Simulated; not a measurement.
# LuS2K, PBEsol: a self-consistent calculation at fixed positions

Program: an electronic-structure code (development build), plane waves with its own PAW datasets. The cell is a known structure type with other elements put in, at an estimated volume. It was generated, and needn't be a real material.

## Input

Lengths are in Å, energies in eV and positions fractional. Keys for the starting density, mixing and convergence are left out.

```yaml
crystal:
  lattice:
    - [2.08359, 3.608884, 0.0]
    - [-2.08359, 3.608884, 0.0]
    - [0.0, -2.405919, 7.041531]
  atoms:
    - { symbol: Lu, position: [0.0, 0.0, 0.0] }
    - { symbol: S, position: [0.25716, 0.25716, 0.77148] }
    - { symbol: S, position: [0.74284, 0.74284, 0.22852] }
    - { symbol: K, position: [0.5, 0.5, 0.5] }
kpoints:
  mp_grid: { grid: [5, 5, 3], shift: [0.0, 0.0, 0.0] }
magnetization:
  spin_polarized: false
scf:
  occupations: { method: fermi_dirac }
  lower_state_search: "off"
hamiltonian:
  pseudopotentials: { kind: paw }
  xc: pbesol
basis:
  ecutwfc: 420
```

## Result

- Free energy: -17904.1457 eV per cell, -4476.0364 eV per atom (its zero depends on the PAW datasets)
- Energy extrapolated to zero smearing: -17904.1457 eV per cell
- Valence electrons: 46
- k-points at the start of the run: 24
- Spin: not polarised

Electrons near each atom are the smooth valence density's integral over a sphere (radii in Å: Lu 1.40, S 1.32, K 1.40). The spheres may overlap, only waves up to 11 Å⁻¹ are summed, and the values aren't ionic charges.

| Atom | Electrons |
|---|---|
| Lu 1 | 22.62 |
| S 2 | 5.28 |
| S 3 | 5.28 |
| K 4 | 7.89 |

Long-wave Fourier components of the smooth valence density, as its integral over the cell times exp(-iG·r), in electrons:

| h k l | d, Å | Re | Im |
|---|---|---|---|
| 0 0 1 | 7.042 | 16.4 | 0.00 |
| 0 1 0 | 3.557 | 12.5 | 0.00 |
| 1 0 0 | 3.557 | 12.5 | 0.00 |
| 1 1 -1 | 3.557 | 12.5 | 0.00 |
| 0 0 2 | 3.521 | 17.8 | 0.00 |
| 0 1 -1 | 3.415 | 17.4 | 0.00 |
| 1 0 -1 | 3.415 | 17.4 | 0.00 |
| 1 1 0 | 3.415 | 17.4 | 0.00 |
| 1 1 -2 | 2.980 | 27.3 | 0.00 |
| 0 1 1 | 2.980 | 27.3 | 0.00 |
| 1 0 1 | 2.980 | 27.3 | 0.00 |
| 0 1 -2 | 2.744 | 10.6 | 0.00 |
| 1 0 -2 | 2.744 | 10.6 | 0.00 |
| 1 1 1 | 2.744 | 10.6 | 0.00 |

This state isn't known to be the ground state.
